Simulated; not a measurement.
# Ru2Cr4O8, r2SCAN: a self-consistent calculation at fixed positions

Program: an electronic-structure code (development build), plane waves with its own PAW datasets. The cell is disordered. It was generated, and needn't be a real material.

## Input

Lengths are in Å, energies in eV and positions fractional. Keys for the starting density, mixing and convergence are left out.

```yaml
crystal:
  lattice:
    - [5.675552, 1.162926, -0.110398]
    - [-0.348936, 5.687913, -0.499295]
    - [0.0403, -0.637708, 5.330693]
  atoms:
    - { symbol: Ru, position: [0.161033, 0.59135, 0.205489] }
    - { symbol: Ru, position: [0.635052, 0.739427, 0.904459] }
    - { symbol: Cr, position: [0.908889, 0.036635, 0.395194] }
    - { symbol: Cr, position: [0.532779, 0.227233, 0.133478] }
    - { symbol: Cr, position: [0.112914, 0.741242, 0.737024] }
    - { symbol: Cr, position: [0.448602, 0.981321, 0.507656] }
    - { symbol: O, position: [0.286027, 0.936785, 0.110791] }
    - { symbol: O, position: [0.123779, 0.34656, 0.50263] }
    - { symbol: O, position: [0.645367, 0.272095, 0.744996] }
    - { symbol: O, position: [0.903257, 0.181427, 0.986959] }
    - { symbol: O, position: [0.816362, 0.418039, 0.35651] }
    - { symbol: O, position: [0.779413, 0.719008, 0.502025] }
    - { symbol: O, position: [0.234682, 0.110059, 0.867866] }
    - { symbol: O, position: [0.948492, 0.431867, 0.85121] }
kpoints:
  mp_grid: { grid: [3, 3, 4], shift: [0.5, 0.0, 0.5] }
magnetization:
  spin_polarized: false
scf:
  occupations: { method: gaussian, width: 0.0203 }
  lower_state_search: "off"
hamiltonian:
  pseudopotentials: { kind: paw }
  xc: r2scan
basis:
  ecutwfc: 500
```

## Result

- Free energy: -29827.3697 eV per cell, -2130.5264 eV per atom (its zero depends on the PAW datasets)
- Energy extrapolated to zero smearing: -29827.3687 eV per cell
- Valence electrons: 136
- k-points at the start of the run: 18
- Spin: not polarised

Electrons near each atom are the smooth valence density's integral over a sphere (radii in Å: Ru 1.40, Cr 1.40, O 0.95). The spheres may overlap, only waves up to 11 Å⁻¹ are summed, and the values aren't ionic charges.

| Atom | Electrons |
|---|---|
| Ru 1 | 14.72 |
| Ru 2 | 14.62 |
| Cr 3 | 12.90 |
| Cr 4 | 12.96 |
| Cr 5 | 12.92 |
| Cr 6 | 12.92 |
| O 7 | 5.50 |
| O 8 | 5.43 |
| O 9 | 5.41 |
| O 10 | 5.36 |
| O 11 | 5.43 |
| O 12 | 5.50 |
| O 13 | 5.45 |
| O 14 | 5.40 |

Long-wave Fourier components of the smooth valence density, as its integral over the cell times exp(-iG·r), in electrons:

| h k l | d, Å | Re | Im |
|---|---|---|---|
| 1 0 0 | 5.736 | 6.96 | 0.93 |
| 0 1 0 | 5.546 | 9.46 | 3.67 |
| 0 0 1 | 5.255 | 2.24 | -2.27 |
| 1 1 0 | 4.292 | -6.96 | 3.74 |
| 0 1 -1 | 4.270 | 2.80 | -1.87 |
| 1 0 -1 | 3.887 | -5.11 | -2.37 |
| 1 0 1 | 3.862 | -11.8 | -1.96 |
| 1 -1 0 | 3.739 | -22.2 | -5.71 |
| 1 1 -1 | 3.623 | -8.55 | 4.20 |
| 0 1 1 | 3.479 | -19.6 | -1.36 |
| 1 -1 1 | 3.256 | 6.34 | 0.96 |
| 1 1 1 | 3.089 | 16.7 | -8.00 |
| 1 -1 -1 | 2.872 | -4.57 | -7.95 |
| 2 0 0 | 2.868 | 4.30 | -12.6 |

This state isn't known to be the ground state.
